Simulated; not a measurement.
# Nb5Pt4P4, PBE: a self-consistent calculation at fixed positions

Program: an electronic-structure code (development build), plane waves with its own PAW datasets. The cell is a known structure type with other elements put in, at an estimated volume. It was generated, and needn't be a real material.

## Input

Lengths are in Å, energies in eV and positions fractional. Keys for the starting density, mixing and convergence are left out.

```yaml
crystal:
  lattice:
    - [0.0, 0.0, 3.675192]
    - [5.206774, -5.206774, 1.837596]
    - [5.206774, 5.206774, -1.837596]
  atoms:
    - { symbol: Nb, position: [0.0, 0.0, 0.0] }
    - { symbol: Nb, position: [0.37722, 0.93317, 0.68761] }
    - { symbol: Nb, position: [0.31039, 0.31239, 0.93317] }
    - { symbol: Nb, position: [0.62278, 0.06683, 0.31239] }
    - { symbol: Nb, position: [0.68961, 0.68761, 0.06683] }
    - { symbol: Pt, position: [0.11385, 0.2915, 0.5192] }
    - { symbol: Pt, position: [0.40535, 0.4808, 0.2915] }
    - { symbol: Pt, position: [0.88615, 0.7085, 0.4808] }
    - { symbol: Pt, position: [0.59465, 0.5192, 0.7085] }
    - { symbol: P, position: [0.2434, 0.8174, 0.3042] }
    - { symbol: P, position: [0.0608, 0.6958, 0.8174] }
    - { symbol: P, position: [0.7566, 0.1826, 0.6958] }
    - { symbol: P, position: [0.9392, 0.3042, 0.1826] }
kpoints:
  mp_grid: { grid: [5, 3, 3], shift: [0.5, 0.5, 0.5] }
magnetization:
  spin_polarized: false
scf:
  occupations: { method: fermi_dirac }
  lower_state_search: "off"
hamiltonian:
  pseudopotentials: { kind: paw }
  xc: pbe
basis:
  ecutwfc: 420
```

## Result

- Free energy: -75885.6909 eV per cell, -5837.3608 eV per atom (its zero depends on the PAW datasets)
- Energy extrapolated to zero smearing: -75885.5699 eV per cell
- Valence electrons: 157
- k-points at the start of the run: 23
- Spin: not polarised

Electrons near each atom are the smooth valence density's integral over a sphere (radii in Å: Nb 1.40, Pt 1.40, P 1.39). The spheres may overlap, only waves up to 11 Å⁻¹ are summed, and the values aren't ionic charges.

| Atom | Electrons |
|---|---|
| Nb 1 | 11.52 |
| Nb 2 | 11.36 |
| Nb 3 | 11.36 |
| Nb 4 | 11.36 |
| Nb 5 | 11.36 |
| Pt 6 | 17.30 |
| Pt 7 | 17.30 |
| Pt 8 | 17.30 |
| Pt 9 | 17.30 |
| P 10 | 5.23 |
| P 11 | 5.23 |
| P 12 | 5.23 |
| P 13 | 5.23 |

Long-wave Fourier components of the smooth valence density, as its integral over the cell times exp(-iG·r), in electrons:

| h k l | d, Å | Re | Im |
|---|---|---|---|
| 0 0 1 | 7.364 | -16.7 | 0.00 |
| 0 1 0 | 7.364 | -16.7 | 0.00 |
| 0 1 1 | 5.207 | 9.49 | 0.00 |
| 0 1 -1 | 5.207 | 9.49 | 0.00 |
| 0 0 2 | 3.682 | 3.14 | 0.00 |
| 0 2 0 | 3.682 | 3.14 | 0.00 |
| 1 0 0 | 3.466 | -6.52 | 0.00 |
| 1 0 -1 | 3.466 | -6.52 | 0.00 |
| 1 1 0 | 3.466 | -6.52 | 0.00 |
| 1 1 -1 | 3.466 | -6.52 | 0.00 |
| 0 1 2 | 3.293 | 13.1 | 0.00 |
| 0 1 -2 | 3.293 | 2.86 | 0.00 |
| 0 2 1 | 3.293 | 2.86 | 0.00 |
| 0 2 -1 | 3.293 | 13.1 | 0.00 |

This state isn't known to be the ground state.
